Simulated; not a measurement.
# Ce4Si4Os4, r2SCAN +U: a self-consistent calculation at fixed positions

Program: an electronic-structure code (development build), plane waves with its own PAW datasets. The cell matches entry 1536483 of the Crystallography Open Database, at 0.994 times its volume per atom.

## Input

Lengths are in Å, energies in eV and positions fractional. Keys for the starting density, mixing and convergence are left out.

```yaml
crystal:
  lattice:
    - [8.30104477, 0.0, 0.0]
    - [0.0, 4.15052238, 0.0]
    - [0.0, 0.0, 6.92884754]
  atoms:
    - { symbol: Ce, position: [0.125, 0.25, 0.679], spin: 1.0 }
    - { symbol: Ce, position: [0.625, 0.25, 0.679], spin: -1.0 }
    - { symbol: Ce, position: [0.375, 0.75, 0.321], spin: 1.0 }
    - { symbol: Ce, position: [0.875, 0.75, 0.321], spin: -1.0 }
    - { symbol: Si, position: [0.125, 0.25, 0.175] }
    - { symbol: Si, position: [0.625, 0.25, 0.175] }
    - { symbol: Si, position: [0.375, 0.75, 0.825] }
    - { symbol: Si, position: [0.875, 0.75, 0.825] }
    - { symbol: Os, position: [0.375, 0.25, 0.0], spin: 2.0 }
    - { symbol: Os, position: [0.875, 0.25, 0.0], spin: -2.0 }
    - { symbol: Os, position: [0.125, 0.75, 0.0], spin: 2.0 }
    - { symbol: Os, position: [0.625, 0.75, 0.0], spin: -2.0 }
kpoints:
  mp_grid: { grid: [2, 4, 3], shift: [0.5, 0.0, 0.5] }
magnetization:
  spin_polarized: true
scf:
  occupations: { method: fermi_dirac, width: 0.0475 }
hamiltonian:
  pseudopotentials: { kind: paw }
  xc: r2scan
  hubbard:
    projectors: all-electron-ortho-atomic
    sites: [{ species: Ce, l: f, u_eff: 3.84 }]
basis:
  ecutwfc: 500
```

## Result

- Free energy: -74511.8800 eV per cell, -6209.3233 eV per atom (its zero depends on the PAW datasets)
- Energy extrapolated to zero smearing: -74511.8539 eV per cell
- Valence electrons: 128
- k-points at the start of the run: 9
- Spin: collinear
- Total spin moment of the cell: about 0.0 μB

Electrons near each atom are the smooth valence density's integral over a sphere (radii in Å: Ce 1.40, Si 1.40, Os 1.40). The spheres may overlap, only waves up to 11 Å⁻¹ are summed, and the values aren't ionic charges. The spin moments are the program's own, from other spheres that don't overlap.

| Atom | Electrons | Spin moment, μB |
|---|---|---|
| Ce 1 | 9.43 | 1.03 |
| Ce 2 | 9.43 | -1.03 |
| Ce 3 | 9.43 | 1.03 |
| Ce 4 | 9.43 | -1.03 |
| Si 5 | 4.07 | 0.00 |
| Si 6 | 4.07 | 0.00 |
| Si 7 | 4.07 | 0.00 |
| Si 8 | 4.07 | 0.00 |
| Os 9 | 15.29 | 0.00 |
| Os 10 | 15.29 | 0.00 |
| Os 11 | 15.29 | 0.00 |
| Os 12 | 15.29 | 0.00 |

Long-wave Fourier components of the smooth valence density, as its integral over the cell times exp(-iG·r), in electrons:

| h k l | d, Å | Re | Im |
|---|---|---|---|
| 0 0 1 | 6.929 | 46.4 | 0.00 |
| 2 0 1 | 3.561 | 15.4 | 0.00 |
| 2 0 -1 | 3.561 | -15.4 | 0.00 |
| 0 1 1 | 3.561 | 15.4 | 0.00 |
| 0 1 -1 | 3.561 | -15.4 | 0.00 |
| 0 0 2 | 3.464 | 23.2 | 0.00 |
| 2 1 0 | 2.935 | 14.0 | 0.00 |
| 2 -1 0 | 2.935 | -14.0 | 0.00 |
| 2 1 1 | 2.702 | 37.8 | 0.00 |
| 2 1 -1 | 2.702 | 37.8 | 0.00 |
| 2 -1 1 | 2.702 | -37.8 | 0.00 |
| 2 -1 -1 | 2.702 | -37.8 | 0.00 |
| 2 0 2 | 2.660 | -13.4 | 0.00 |
| 2 0 -2 | 2.660 | 13.4 | 0.00 |

This state isn't known to be the ground state. An open f shell has many self-consistent states, and a run often ends in a higher one.
